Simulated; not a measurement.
# Ni6MnO8, PBE: a self-consistent calculation at fixed positions

Program: an electronic-structure code (development build), plane waves with its own PAW datasets. The cell is a slab in vacuum. It was generated, and needn't be a real material.

## Input

Lengths are in Å, energies in eV and positions fractional. Keys for the starting density, mixing and convergence are left out.

```yaml
crystal:
  lattice:
    - [8.475421, 0.0, 0.0]
    - [0.096793, -5.969758, 0.0]
    - [0.0, 0.0, 12.672588]
  atoms:
    - { symbol: Ni, position: [0.402142, 0.893185, 0.178126] }
    - { symbol: Ni, position: [0.150151, 0.591892, 0.068172] }
    - { symbol: Ni, position: [0.887274, 0.911059, 0.201794] }
    - { symbol: Ni, position: [0.638217, 0.631817, 0.067595] }
    - { symbol: Ni, position: [0.638135, 0.155025, 0.095943] }
    - { symbol: Ni, position: [0.158394, 0.138491, 0.076075] }
    - { symbol: Mn, position: [0.367559, 0.421323, 0.182459] }
    - { symbol: O, position: [0.629113, 0.885659, 0.185657] }
    - { symbol: O, position: [0.110111, 0.899933, 0.183704] }
    - { symbol: O, position: [0.599813, 0.436001, 0.17676] }
    - { symbol: O, position: [0.894164, 0.13473, 0.056553] }
    - { symbol: O, position: [0.147724, 0.368873, 0.184334] }
    - { symbol: O, position: [0.394126, 0.103394, 0.065551] }
    - { symbol: O, position: [0.367478, 0.628054, 0.090888] }
    - { symbol: O, position: [0.881048, 0.648317, 0.073335] }
kpoints:
  mp_grid: { grid: [2, 3, 1], shift: [0.5, 0.0, 0.0] }
magnetization:
  spin_polarized: false
scf:
  occupations: { method: fermi_dirac }
  lower_state_search: "off"
hamiltonian:
  pseudopotentials: { kind: paw }
  xc: pbe
basis:
  ecutwfc: 420
```

## Result

- Free energy: -43455.3242 eV per cell, -2897.0216 eV per atom (its zero depends on the PAW datasets)
- Energy extrapolated to zero smearing: -43454.9015 eV per cell
- Valence electrons: 171
- k-points at the start of the run: 3
- Spin: not polarised

Electrons near each atom are the smooth valence density's integral over a sphere (radii in Å: Ni 1.38, Mn 1.40, O 0.95). The spheres may overlap, only waves up to 11 Å⁻¹ are summed, and the values aren't ionic charges.

| Atom | Electrons |
|---|---|
| Ni 1 | 17.78 |
| Ni 2 | 17.51 |
| Ni 3 | 17.20 |
| Ni 4 | 17.50 |
| Ni 5 | 17.44 |
| Ni 6 | 17.54 |
| Mn 7 | 15.38 |
| O 8 | 5.54 |
| O 9 | 5.47 |
| O 10 | 5.57 |
| O 11 | 5.32 |
| O 12 | 5.54 |
| O 13 | 5.53 |
| O 14 | 5.72 |
| O 15 | 5.35 |

Long-wave Fourier components of the smooth valence density, as its integral over the cell times exp(-iG·r), in electrons:

| h k l | d, Å | Re | Im |
|---|---|---|---|
| 0 0 1 | 12.673 | 112 | -111 |
| 1 0 0 | 8.474 | -13.4 | -12.2 |
| 1 0 1 | 7.044 | -16.0 | 4.02 |
| 1 0 -1 | 7.044 | 1.11 | -19.8 |
| 0 0 2 | 6.336 | 3.43 | -121 |
| 0 1 0 | 5.970 | 10.8 | 9.10 |
| 0 1 1 | 5.401 | 9.34 | -11.4 |
| 0 1 -1 | 5.401 | -8.57 | 14.9 |
| 1 0 2 | 5.075 | -4.01 | 15.3 |
| 1 0 -2 | 5.075 | 15.9 | -13.1 |
| 1 1 0 | 4.918 | 0.08 | 11.9 |
| 1 -1 0 | 4.844 | 16.6 | 9.77 |
| 1 1 1 | 4.585 | 10.7 | -0.49 |
| 1 1 -1 | 4.585 | -15.3 | 4.36 |

This state isn't known to be the ground state.
